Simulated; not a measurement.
# F, a composed functional: a self-consistent calculation at fixed positions

Program: an electronic-structure code (development build), plane waves with its own PAW datasets. The system is an isolated atom, molecule or cluster in a periodic box.

## Input

Lengths are in Å, energies in eV and positions fractional. Keys for the starting density, mixing and convergence are left out.

```yaml
crystal:
  lattice:
    - [9.805935, 0.0, 0.0]
    - [0.0, 11.618488, 0.0]
    - [0.0, 0.0, 9.915439]
  atoms:
    - { symbol: F, position: [0.885553, 0.173619, 0.457885] }
kpoints:
  mp_grid: { grid: [1, 1, 1], shift: [0.0, 0.0, 0.0] }
magnetization:
  spin_polarized: false
scf:
  occupations: { method: fermi_dirac }
  lower_state_search: "off"
hamiltonian:
  pseudopotentials: { kind: paw }
  xc: { exchange: r2scan, correlation: pbesol }
basis:
  ecutwfc: 500
```

## Result

- Free energy: -806.2047 eV per cell, -806.2047 eV per atom (its zero depends on the PAW datasets)
- Energy extrapolated to zero smearing: -806.0696 eV per cell
- Valence electrons: 7
- k-points at the start of the run: 1
- Spin: not polarised

Electrons near each atom are the smooth valence density's integral over a sphere (radii in Å: F 0.96). The spheres may overlap, only waves up to 11 Å⁻¹ are summed, and the values aren't ionic charges.

| Atom | Electrons |
|---|---|
| F 1 | 6.28 |

Long-wave Fourier components of the smooth valence density, as its integral over the cell times exp(-iG·r), in electrons:

| h k l | d, Å | Re | Im |
|---|---|---|---|
| 0 1 0 | 11.618 | 3.17 | -6.08 |
| 0 0 1 | 9.915 | -6.58 | -1.78 |
| 1 0 0 | 9.806 | 5.12 | 4.48 |
| 0 1 1 | 7.542 | -4.52 | 4.91 |
| 0 1 -1 | 7.542 | -1.43 | 6.52 |
| 1 1 0 | 7.494 | 6.22 | -2.42 |
| 1 -1 0 | 7.494 | -1.58 | 6.48 |
| 1 0 1 | 6.972 | -3.67 | -5.51 |
| 1 0 -1 | 6.972 | -5.95 | -2.91 |
| 1 1 1 | 5.978 | -6.46 | 0.69 |
| 1 1 -1 | 5.978 | -5.22 | 3.86 |
| 1 -1 1 | 5.978 | 3.14 | -5.69 |
| 1 -1 -1 | 5.978 | -0.17 | -6.49 |
| 0 2 0 | 5.809 | -3.71 | -5.30 |

This state isn't known to be the ground state.
